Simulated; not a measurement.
# Sn2As2SrI, r2SCAN: a self-consistent calculation at fixed positions

Program: an electronic-structure code (development build), plane waves with its own PAW datasets. The cell is a crystal's, with a point defect. It was generated, and needn't be a real material.

## Input

Lengths are in Å, energies in eV and positions fractional. Keys for the starting density, mixing and convergence are left out.

```yaml
crystal:
  lattice:
    - [2.294118, 3.9587, 0.0266]
    - [-2.325305, 3.976705, 0.00646]
    - [0.053077, -2.604684, 9.884974]
  atoms:
    - { symbol: Sn, position: [0.070483, 0.955613, 0.005728] }
    - { symbol: Sn, position: [0.545021, 0.649559, 0.775549] }
    - { symbol: As, position: [0.400501, 0.361751, 0.172366] }
    - { symbol: As, position: [0.209077, 0.197826, 0.585251] }
    - { symbol: Sr, position: [0.787778, 0.783199, 0.354974] }
    - { symbol: I, position: [0.152472, 0.351988, 0.902325] }
kpoints:
  mp_grid: { grid: [5, 5, 2], shift: [0.0, 0.0, 0.0] }
magnetization:
  spin_polarized: false
scf:
  occupations: { method: fermi_dirac }
  lower_state_search: "off"
hamiltonian:
  pseudopotentials: { kind: paw }
  xc: r2scan
basis:
  ecutwfc: 500
```

## Result

- Free energy: -32885.8648 eV per cell, -5480.9775 eV per atom (its zero depends on the PAW datasets)
- Energy extrapolated to zero smearing: -32885.8079 eV per cell
- Valence electrons: 85
- k-points at the start of the run: 26
- Spin: not polarised

Electrons near each atom are the smooth valence density's integral over a sphere (radii in Å: Sn 1.40, As 1.40, Sr 1.40, I 1.40). The spheres may overlap, only waves up to 11 Å⁻¹ are summed, and the values aren't ionic charges.

| Atom | Electrons |
|---|---|
| Sn 1 | 12.40 |
| Sn 2 | 12.23 |
| As 3 | 14.02 |
| As 4 | 13.80 |
| Sr 5 | 7.95 |
| I 6 | 15.45 |

Long-wave Fourier components of the smooth valence density, as its integral over the cell times exp(-iG·r), in electrons:

| h k l | d, Å | Re | Im |
|---|---|---|---|
| 0 0 1 | 9.896 | 17.1 | 9.19 |
| 0 0 2 | 4.948 | 2.33 | 0.35 |
| 0 1 0 | 3.968 | -6.20 | -13.4 |
| 1 0 0 | 3.949 | 1.31 | -23.9 |
| 1 1 -1 | 3.928 | -12.1 | 12.2 |
| 0 1 -1 | 3.871 | -5.09 | 0.44 |
| 1 1 0 | 3.841 | -13.1 | -2.64 |
| 1 0 -1 | 3.832 | -1.90 | -11.9 |
| 1 0 1 | 3.524 | 11.5 | -5.05 |
| 0 1 1 | 3.520 | -4.67 | -4.21 |
| 1 1 -2 | 3.487 | -5.29 | 4.69 |
| 0 1 -2 | 3.326 | 30.9 | -4.09 |
| 1 1 1 | 3.312 | 33.3 | 0.97 |
| 0 0 3 | 3.299 | -3.86 | 11.7 |

This state isn't known to be the ground state.
